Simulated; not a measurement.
# VC2H6, r2SCAN: a self-consistent calculation at fixed positions

Program: an electronic-structure code (development build), plane waves with its own PAW datasets. The system is an isolated atom, molecule or cluster in a periodic box.

## Input

Lengths are in Å, energies in eV and positions fractional. Keys for the starting density, mixing and convergence are left out.

```yaml
crystal:
  lattice:
    - [10.188075, 0.0, 0.0]
    - [0.0, 10.677438, 0.0]
    - [0.0, 0.0, 12.333772]
  atoms:
    - { symbol: V, position: [0.382110971, 0.475422601, 0.466833009], spin: 2 }
    - { symbol: C, position: [0.541385897, 0.555557178, 0.371701188] }
    - { symbol: H, position: [0.627333951, 0.575513783, 0.427737749] }
    - { symbol: H, position: [0.57410817, 0.491420708, 0.307833637] }
    - { symbol: H, position: [0.510651355, 0.64441378, 0.340018148] }
    - { symbol: C, position: [0.434574566, 0.452857674, 0.641733601] }
    - { symbol: H, position: [0.538693071, 0.484551663, 0.651960614] }
    - { symbol: H, position: [0.372666049, 0.508521899, 0.692166363] }
    - { symbol: H, position: [0.431825437, 0.35558622, 0.660132601] }
kpoints:
  mp_grid: { grid: [1, 1, 1], shift: [0.0, 0.0, 0.0] }
magnetization:
  spin_polarized: true
scf:
  occupations: { method: gaussian, width: 0.1399 }
hamiltonian:
  pseudopotentials: { kind: paw }
  xc: r2scan
total_charge: 1
basis:
  ecutwfc: 500
```

## Result

- Free energy: -3508.3501 eV per cell, -389.8167 eV per atom (its zero depends on the PAW datasets)
- Energy extrapolated to zero smearing: -3508.3501 eV per cell
- Valence electrons: 26
- k-points at the start of the run: 1
- Spin: collinear
- Total spin moment of the cell: about 2.0 μB

Electrons near each atom are the smooth valence density's integral over a sphere (radii in Å: V 1.40, C 1.06, H 0.66). The spheres may overlap, only waves up to 11 Å⁻¹ are summed, and the values aren't ionic charges. The spin moments are the program's own, from other spheres that don't overlap.

| Atom | Electrons | Spin moment, μB |
|---|---|---|
| V 1 | 11.59 | 1.95 |
| C 2 | 4.33 | -0.04 |
| H 3 | 0.80 | 0.00 |
| H 4 | 0.85 | 0.00 |
| H 5 | 0.88 | 0.00 |
| C 6 | 4.36 | -0.05 |
| H 7 | 0.82 | 0.00 |
| H 8 | 0.89 | 0.00 |
| H 9 | 0.89 | 0.00 |

Long-wave Fourier components of the smooth valence density, as its integral over the cell times exp(-iG·r), in electrons:

| h k l | d, Å | Re | Im |
|---|---|---|---|
| 0 0 1 | 12.334 | -19.8 | -1.81 |
| 0 1 0 | 10.677 | -23.8 | -1.24 |
| 1 0 0 | 10.188 | -20.9 | -8.02 |
| 0 1 1 | 8.073 | 21.2 | 2.84 |
| 0 1 -1 | 8.073 | 15.5 | -0.50 |
| 1 0 1 | 7.855 | 17.4 | 8.74 |
| 1 0 -1 | 7.855 | 13.8 | 5.76 |
| 1 1 0 | 7.371 | 16.5 | 8.41 |
| 1 -1 0 | 7.371 | 21.4 | 6.89 |
| 1 1 1 | 6.327 | -16.5 | -9.01 |
| 1 1 -1 | 6.327 | -8.28 | -6.42 |
| 1 -1 1 | 6.327 | -15.2 | -7.60 |
| 1 -1 -1 | 6.327 | -17.4 | -4.82 |
| 0 0 2 | 6.167 | 7.40 | 4.24 |

This state isn't known to be the ground state.
